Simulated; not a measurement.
# Pt3Al, HSE06: a self-consistent calculation at fixed positions

Program: an electronic-structure code (development build), plane waves with its own PAW datasets. The cell is a known structure type with other elements put in, at an estimated volume. It was generated, and needn't be a real material.

## Input

Lengths are in Å, energies in eV and positions fractional. Keys for the starting density, mixing and convergence are left out.

```yaml
crystal:
  lattice:
    - [3.999321, 0.0, 0.0]
    - [0.0, 3.999321, 0.0]
    - [0.0, 0.0, 3.999321]
  atoms:
    - { symbol: Pt, position: [0.0, 0.5, 0.5] }
    - { symbol: Pt, position: [0.5, 0.0, 0.5] }
    - { symbol: Pt, position: [0.5, 0.5, 0.0] }
    - { symbol: Al, position: [0.0, 0.0, 0.0] }
kpoints:
  mp_grid: { grid: [3, 3, 3], shift: [0, 0, 0] }
magnetization:
  spin_polarized: false
scf:
  occupations: { method: fermi_dirac }
hamiltonian:
  pseudopotentials: { kind: paw }
  xc: hse06
basis:
  ecutwfc: 420
```

## Result

The hybrid ran on the mesh above. Its free energy and density were then corrected to a 5×5×5 mesh, by adding the change that a PBE run showed between the two meshes.

- Free energy: -38116.3046 eV per cell, -9529.0761 eV per atom (its zero depends on the PAW datasets)
- Valence electrons: 57
- k-points at the start of the run: 4
- Spin: not polarised

Electrons near each atom are the smooth valence density's integral over a sphere (radii in Å: Pt 1.40, Al 1.40). The spheres may overlap, only waves up to 11 Å⁻¹ are summed, and the values aren't ionic charges.

| Atom | Electrons |
|---|---|
| Pt 1 | 17.01 |
| Pt 2 | 17.01 |
| Pt 3 | 17.01 |
| Al 4 | 2.00 |

Long-wave Fourier components of the smooth valence density, as its integral over the cell times exp(-iG·r), in electrons:

| h k l | d, Å | Re | Im |
|---|---|---|---|
| 0 0 1 | 3.999 | -12.3 | 0.00 |
| 0 1 0 | 3.999 | -12.3 | 0.00 |
| 1 0 0 | 3.999 | -12.3 | 0.00 |
| 0 1 1 | 2.828 | -9.95 | 0.00 |
| 0 1 -1 | 2.828 | -9.95 | 0.00 |
| 1 0 1 | 2.828 | -9.95 | 0.00 |
| 1 0 -1 | 2.828 | -9.95 | 0.00 |
| 1 1 0 | 2.828 | -9.95 | 0.00 |
| 1 -1 0 | 2.828 | -9.95 | 0.00 |
| 1 1 1 | 2.309 | 23.9 | 0.00 |
| 1 1 -1 | 2.309 | 23.9 | 0.00 |
| 1 -1 1 | 2.309 | 23.9 | 0.00 |
| 1 -1 -1 | 2.309 | 23.9 | 0.00 |
| 0 0 2 | 2.000 | 18.9 | 0.00 |

This state isn't known to be the ground state.
